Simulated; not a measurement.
# Sn2Rb2F12, PBE: a self-consistent calculation at fixed positions

Program: an electronic-structure code (development build), plane waves with its own PAW datasets. The cell is a known structure type with other elements put in, then strained and with its atoms displaced. It was generated, and needn't be a real material.

## Input

Lengths are in Å, energies in eV and positions fractional. Keys for the starting density, mixing and convergence are left out.

```yaml
crystal:
  lattice:
    - [5.199012, -0.015552, 0.021461]
    - [-0.015552, 5.137372, 0.039182]
    - [0.041179, 0.075183, 9.911866]
  atoms:
    - { symbol: Sn, position: [0.994182, 0.988602, 0.252219] }
    - { symbol: Sn, position: [0.994959, 0.005205, 0.751877] }
    - { symbol: Rb, position: [0.509067, 0.498911, 0.003991] }
    - { symbol: Rb, position: [0.509549, 0.503728, 0.495163] }
    - { symbol: F, position: [0.275064, 0.70232, 0.238699] }
    - { symbol: F, position: [0.718705, 0.706299, 0.750516] }
    - { symbol: F, position: [0.71357, 0.283226, 0.25046] }
    - { symbol: F, position: [0.297159, 0.292909, 0.75091] }
    - { symbol: F, position: [0.27117, 0.120482, 0.107353] }
    - { symbol: F, position: [0.133879, 0.725255, 0.889551] }
    - { symbol: F, position: [0.708886, 0.872623, 0.114182] }
    - { symbol: F, position: [0.883692, 0.288236, 0.883885] }
    - { symbol: F, position: [0.711312, 0.13359, 0.611126] }
    - { symbol: F, position: [0.867091, 0.72547, 0.387973] }
    - { symbol: F, position: [0.268616, 0.867178, 0.605899] }
    - { symbol: F, position: [0.134356, 0.290067, 0.391228] }
kpoints:
  mp_grid: { grid: [4, 4, 2], shift: [0.5, 0.5, 0.5] }
magnetization:
  spin_polarized: false
scf:
  occupations: { method: fermi_dirac }
  lower_state_search: "off"
hamiltonian:
  pseudopotentials: { kind: paw }
  xc: pbe
basis:
  ecutwfc: 420
```

## Result

- Free energy: -28282.6352 eV per cell, -1767.6647 eV per atom (its zero depends on the PAW datasets)
- Energy extrapolated to zero smearing: -28282.3809 eV per cell
- Valence electrons: 130
- k-points at the start of the run: 16
- Spin: not polarised

Electrons near each atom are the smooth valence density's integral over a sphere (radii in Å: Sn 1.40, Rb 1.40, F 0.96). The spheres may overlap, only waves up to 11 Å⁻¹ are summed, and the values aren't ionic charges.

| Atom | Electrons |
|---|---|
| Sn 1 | 12.21 |
| Sn 2 | 12.15 |
| Rb 3 | 7.53 |
| Rb 4 | 7.55 |
| F 5 | 6.60 |
| F 6 | 6.59 |
| F 7 | 6.59 |
| F 8 | 6.57 |
| F 9 | 6.60 |
| F 10 | 6.61 |
| F 11 | 6.62 |
| F 12 | 6.63 |
| F 13 | 6.60 |
| F 14 | 6.67 |
| F 15 | 6.60 |
| F 16 | 6.57 |

Long-wave Fourier components of the smooth valence density, as its integral over the cell times exp(-iG·r), in electrons:

| h k l | d, Å | Re | Im |
|---|---|---|---|
| 0 0 1 | 9.911 | 0.21 | -0.39 |
| 1 0 0 | 5.199 | 15.8 | 0.74 |
| 0 1 0 | 5.137 | 14.4 | 0.82 |
| 0 0 2 | 4.955 | -24.9 | -0.02 |
| 1 0 1 | 4.620 | 0.19 | -0.68 |
| 0 1 1 | 4.589 | 1.86 | 0.07 |
| 1 0 -1 | 4.588 | -0.13 | -1.22 |
| 0 1 -1 | 4.532 | -1.32 | 0.67 |
| 1 -1 0 | 3.665 | 23.5 | -0.74 |
| 1 1 0 | 3.643 | 23.9 | 1.27 |
| 1 0 2 | 3.602 | -21.9 | 19.3 |
| 0 1 2 | 3.594 | -19.0 | -20.0 |
| 1 0 -2 | 3.572 | -20.6 | -22.5 |
| 0 1 -2 | 3.539 | -20.3 | 20.1 |

This state isn't known to be the ground state.
